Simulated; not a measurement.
# P4W2, PBE with spin-orbit coupling: a self-consistent calculation at fixed positions

Program: an electronic-structure code (development build), plane waves with its own PAW datasets. The cell is strained, with displaced atoms. It was generated, and needn't be a real material.

## Input

Lengths are in Å, energies in eV and positions fractional. Keys for the starting density, mixing and convergence are left out.

```yaml
crystal:
  lattice:
    - [-0.010368, 3.208396, -0.015619]
    - [4.352169, -1.618107, 0.036853]
    - [-0.651741, 1.638203, -6.629591]
  atoms:
    - { symbol: P, position: [0.237974, 0.276955, 0.984423] }
    - { symbol: P, position: [0.936187, 0.743442, 0.037423] }
    - { symbol: P, position: [0.625518, 0.78843, 0.605883] }
    - { symbol: P, position: [0.454302, 0.173615, 0.416535] }
    - { symbol: W, position: [0.741332, 0.336205, 0.704507], spin: 1, spin_axis: [-0.09501, 0.2388, -0.96641] }
    - { symbol: W, position: [0.177477, 0.633583, 0.294], spin: 1, spin_axis: [-0.09501, 0.2388, -0.96641] }
kpoints:
  mp_grid: { grid: [6, 4, 3], shift: [0.0, 0.5, 0.0] }
magnetization:
  noncollinear: true
  spin_orbit: true
scf:
  occupations: { method: methfessel_paxton, width: 0.1508 }
hamiltonian:
  pseudopotentials: { kind: paw_fr }
  xc: pbe
basis:
  ecutwfc: 420
```

## Result

- Free energy: -23841.5878 eV per cell, -3973.5980 eV per atom (its zero depends on the PAW datasets)
- Energy extrapolated to zero smearing: -23841.5874 eV per cell
- Valence electrons: 48
- k-points at the start of the run: 72
- Spin: spinor wavefunctions, with every site's spin moment under 0.01 μB

Electrons near each atom are the smooth valence density's integral over a sphere (radii in Å: P 1.39, W 1.40). The spheres may overlap, only waves up to 11 Å⁻¹ are summed, and the values aren't ionic charges.

| Atom | Electrons |
|---|---|
| P 1 | 5.06 |
| P 2 | 4.88 |
| P 3 | 4.81 |
| P 4 | 4.96 |
| W 5 | 12.90 |
| W 6 | 12.74 |

Long-wave Fourier components of the smooth valence density, as its integral over the cell times exp(-iG·r), in electrons:

| h k l | d, Å | Re | Im |
|---|---|---|---|
| 0 0 1 | 6.617 | -5.43 | -0.10 |
| 0 1 0 | 4.324 | -10.3 | -0.84 |
| 0 1 -1 | 3.805 | -11.4 | -0.76 |
| 0 1 1 | 3.459 | 12.4 | 1.39 |
| 0 0 2 | 3.308 | -8.34 | -0.92 |
| 1 -1 1 | 2.967 | 9.17 | 1.52 |
| 1 0 0 | 2.945 | 1.53 | 0.46 |
| 1 0 1 | 2.911 | -10.5 | -5.58 |
| 1 -1 0 | 2.910 | -10.0 | -3.53 |
| 0 1 -2 | 2.770 | 9.03 | 0.39 |
| 1 -1 2 | 2.542 | 9.19 | -0.53 |
| 1 0 -1 | 2.514 | 13.0 | 1.80 |
| 0 1 2 | 2.505 | 3.48 | -0.04 |
| 1 0 2 | 2.452 | 5.37 | -0.11 |

This state isn't known to be the ground state.
